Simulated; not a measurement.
# Si3Pt9Li3, PBE: a self-consistent calculation at fixed positions

Program: an electronic-structure code (development build), plane waves with its own PAW datasets. The cell is a known structure type with other elements put in, then strained and with its atoms displaced. It was generated, and needn't be a real material.

## Input

Lengths are in Å, energies in eV and positions fractional. Keys for the starting density, mixing and convergence are left out.

```yaml
crystal:
  lattice:
    - [4.939205, 8.492121, -0.086849]
    - [-5.00849, 8.532123, -0.11615]
    - [0.008781, -0.035125, 2.942357]
  atoms:
    - { symbol: Si, position: [0.013183, 0.988108, 0.519952] }
    - { symbol: Si, position: [0.328806, 0.338805, 0.004175] }
    - { symbol: Si, position: [0.657595, 0.669547, 0.997944] }
    - { symbol: Pt, position: [0.517068, 0.310578, 0.516825] }
    - { symbol: Pt, position: [0.315314, 0.168086, 0.510189] }
    - { symbol: Pt, position: [0.162081, 0.516854, 0.526516] }
    - { symbol: Pt, position: [0.826032, 0.705318, 0.496433] }
    - { symbol: Pt, position: [0.48903, 0.820207, 0.482755] }
    - { symbol: Pt, position: [0.678693, 0.481031, 0.458206] }
    - { symbol: Li, position: [0.315471, 0.665874, 0.954055] }
    - { symbol: Li, position: [0.663335, 0.99324, 0.981759] }
    - { symbol: Li, position: [0.001804, 0.335289, 0.038609] }
    - { symbol: Pt, position: [0.823782, 0.17435, 0.036192] }
    - { symbol: Pt, position: [0.172606, 0.018641, 0.027452] }
    - { symbol: Pt, position: [0.010328, 0.824666, 0.010884] }
kpoints:
  mp_grid: { grid: [2, 2, 6], shift: [0.0, 0.0, 0.0] }
magnetization:
  spin_polarized: false
scf:
  occupations: { method: fermi_dirac }
  lower_state_search: "off"
hamiltonian:
  pseudopotentials: { kind: paw }
  xc: pbe
basis:
  ecutwfc: 420
```

## Result

- Free energy: -115235.4575 eV per cell, -7682.3638 eV per atom (its zero depends on the PAW datasets)
- Energy extrapolated to zero smearing: -115235.3550 eV per cell
- Valence electrons: 183
- k-points at the start of the run: 16
- Spin: not polarised

Electrons near each atom are the smooth valence density's integral over a sphere (radii in Å: Si 1.40, Pt 1.40, Li 1.40). The spheres may overlap, only waves up to 11 Å⁻¹ are summed, and the values aren't ionic charges.

| Atom | Electrons |
|---|---|
| Si 1 | 4.97 |
| Si 2 | 4.98 |
| Si 3 | 5.05 |
| Pt 4 | 17.12 |
| Pt 5 | 17.12 |
| Pt 6 | 17.14 |
| Pt 7 | 17.03 |
| Pt 8 | 17.25 |
| Pt 9 | 17.08 |
| Li 10 | 2.56 |
| Li 11 | 2.52 |
| Li 12 | 2.52 |
| Pt 13 | 17.01 |
| Pt 14 | 17.15 |
| Pt 15 | 17.25 |

Long-wave Fourier components of the smooth valence density, as its integral over the cell times exp(-iG·r), in electrons:

| h k l | d, Å | Re | Im |
|---|---|---|---|
| 0 1 0 | 8.618 | 3.04 | -0.56 |
| 1 0 0 | 8.558 | 1.35 | -0.54 |
| 1 1 0 | 8.510 | 1.68 | 0.89 |
| 1 -1 0 | 4.974 | 21.6 | -33.5 |
| 1 2 0 | 4.945 | 14.3 | -36.1 |
| 2 1 0 | 4.911 | 16.8 | 37.3 |
| 0 2 0 | 4.309 | -13.4 | -1.33 |
| 2 0 0 | 4.279 | -7.68 | -5.91 |
| 2 2 0 | 4.255 | -9.09 | -1.49 |
| 1 -2 0 | 3.260 | 11.9 | -4.48 |
| 2 -1 0 | 3.250 | 3.36 | -1.37 |
| 1 3 0 | 3.246 | 4.70 | -4.33 |
| 2 3 0 | 3.229 | 5.88 | 2.49 |
| 3 1 0 | 3.221 | 6.33 | 0.70 |

This state isn't known to be the ground state.
